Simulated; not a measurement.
# In2O2Hf6, PBE with spin-orbit coupling: a self-consistent calculation at fixed positions

Program: an electronic-structure code (development build), plane waves with its own PAW datasets. The cell is a known structure type with other elements put in, then strained and with its atoms displaced. It was generated, and needn't be a real material.

## Input

Lengths are in Å, energies in eV and positions fractional. Keys for the starting density, mixing and convergence are left out.

```yaml
crystal:
  lattice:
    - [6.782456, 0.178877, 0.020496]
    - [-3.236315, 5.543091, -0.172915]
    - [0.018481, -0.16936, 5.828124]
  atoms:
    - { symbol: In, position: [0.630482, 0.306333, 0.23872] }
    - { symbol: In, position: [0.326001, 0.683282, 0.765842] }
    - { symbol: O, position: [0.005409, 0.011275, 0.002034] }
    - { symbol: O, position: [0.995283, 0.988809, 0.478134] }
    - { symbol: Hf, position: [0.177153, 0.338986, 0.240344] }
    - { symbol: Hf, position: [0.864689, 0.182956, 0.751462] }
    - { symbol: Hf, position: [0.655255, 0.828539, 0.243706] }
    - { symbol: Hf, position: [0.844363, 0.67935, 0.76483] }
    - { symbol: Hf, position: [0.141908, 0.832028, 0.256914] }
    - { symbol: Hf, position: [0.294078, 0.17382, 0.756159] }
kpoints:
  mp_grid: { grid: [3, 3, 3], shift: [0.0, 0.5, 0.5] }
magnetization:
  noncollinear: true
  spin_orbit: true
scf:
  occupations: { method: fermi_dirac, width: 0.0714 }
hamiltonian:
  pseudopotentials: { kind: paw_fr }
  xc: pbe
basis:
  ecutwfc: 420
```

## Result

- Free energy: -106775.7197 eV per cell, -10677.5720 eV per atom (its zero depends on the PAW datasets)
- Energy extrapolated to zero smearing: -106775.6371 eV per cell
- Valence electrons: 194
- k-points at the start of the run: 14
- Spin: spinor wavefunctions, with every site's spin moment under 0.01 μB

Electrons near each atom are the smooth valence density's integral over a sphere (radii in Å: In 1.40, O 0.95, Hf 1.40). The spheres may overlap, only waves up to 11 Å⁻¹ are summed, and the values aren't ionic charges.

| Atom | Electrons |
|---|---|
| In 1 | 11.40 |
| In 2 | 11.40 |
| O 3 | 5.70 |
| O 4 | 5.68 |
| Hf 5 | 23.83 |
| Hf 6 | 23.83 |
| Hf 7 | 23.73 |
| Hf 8 | 23.81 |
| Hf 9 | 23.88 |
| Hf 10 | 23.87 |

Long-wave Fourier components of the smooth valence density, as its integral over the cell times exp(-iG·r), in electrons:

| h k l | d, Å | Re | Im |
|---|---|---|---|
| 1 0 0 | 5.946 | 31.7 | -7.08 |
| 0 0 1 | 5.821 | 6.50 | -0.86 |
| 1 -1 0 | 5.668 | 31.9 | 2.61 |
| 0 1 0 | 5.619 | 22.4 | -0.16 |
| 1 0 -1 | 4.209 | 14.4 | -9.89 |
| 0 1 -1 | 4.166 | -21.3 | 0.45 |
| 1 -1 1 | 4.137 | 15.6 | 2.75 |
| 1 0 1 | 4.112 | -15.0 | 10.9 |
| 1 -1 -1 | 3.989 | -11.4 | -0.53 |
| 0 1 1 | 3.930 | 17.6 | -1.90 |
| 2 -1 0 | 3.387 | -7.39 | -10.9 |
| 1 1 0 | 3.356 | -12.3 | -0.75 |
| 1 -2 0 | 3.206 | -12.2 | 2.91 |
| 2 0 0 | 2.973 | -40.0 | -5.82 |

This state isn't known to be the ground state.
